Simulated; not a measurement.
# SeP2Sc2, PBE: a self-consistent calculation at fixed positions

Program: an electronic-structure code (development build), plane waves with its own PAW datasets. The cell is a known structure type with other elements put in, then strained and with its atoms displaced. It was generated, and needn't be a real material.

## Input

Lengths are in Å, energies in eV and positions fractional. Keys for the starting density, mixing and convergence are left out.

```yaml
crystal:
  lattice:
    - [4.029561, -0.050762, -0.015866]
    - [-2.058742, 3.329561, -0.040646]
    - [-0.028078, -0.099269, 6.875263]
  atoms:
    - { symbol: Se, position: [0.01444, 0.010534, 0.994791] }
    - { symbol: P, position: [0.33627, 0.658432, 0.614243] }
    - { symbol: P, position: [0.670648, 0.338172, 0.381134] }
    - { symbol: Sc, position: [0.329151, 0.666061, 0.290972] }
    - { symbol: Sc, position: [0.670399, 0.345074, 0.714773] }
kpoints:
  mp_grid: { grid: [5, 5, 3], shift: [0.0, 0.5, 0.5] }
magnetization:
  spin_polarized: false
scf:
  occupations: { method: fermi_dirac }
  lower_state_search: "off"
hamiltonian:
  pseudopotentials: { kind: paw }
  xc: pbe
basis:
  ecutwfc: 420
```

## Result

- Free energy: -11253.7990 eV per cell, -2250.7598 eV per atom (its zero depends on the PAW datasets)
- Energy extrapolated to zero smearing: -11253.7408 eV per cell
- Valence electrons: 48
- k-points at the start of the run: 38
- Spin: not polarised

Electrons near each atom are the smooth valence density's integral over a sphere (radii in Å: Se 1.40, P 1.39, Sc 1.40). The spheres may overlap, only waves up to 11 Å⁻¹ are summed, and the values aren't ionic charges.

| Atom | Electrons |
|---|---|
| Se 1 | 14.95 |
| P 2 | 5.01 |
| P 3 | 5.00 |
| Sc 4 | 10.22 |
| Sc 5 | 10.12 |

Long-wave Fourier components of the smooth valence density, as its integral over the cell times exp(-iG·r), in electrons:

| h k l | d, Å | Re | Im |
|---|---|---|---|
| 0 0 1 | 6.873 | 3.98 | 0.47 |
| 1 -1 0 | 3.480 | 2.65 | -0.46 |
| 0 0 2 | 3.436 | -0.20 | 1.27 |
| 1 0 0 | 3.400 | 2.65 | -1.04 |
| 0 1 0 | 3.302 | 1.84 | -0.52 |
| 1 -1 1 | 3.115 | 22.9 | 0.36 |
| 1 -1 -1 | 3.095 | 5.29 | -1.36 |
| 1 0 -1 | 3.075 | 22.7 | -1.07 |
| 1 0 1 | 3.021 | 5.08 | -0.50 |
| 0 1 -1 | 3.011 | 5.59 | -0.95 |
| 0 1 1 | 2.943 | 22.0 | -1.02 |
| 1 -1 2 | 2.455 | 11.4 | 0.36 |
| 1 0 -2 | 2.444 | 11.0 | -1.53 |
| 1 -1 -2 | 2.435 | 16.2 | -0.08 |

This state isn't known to be the ground state.
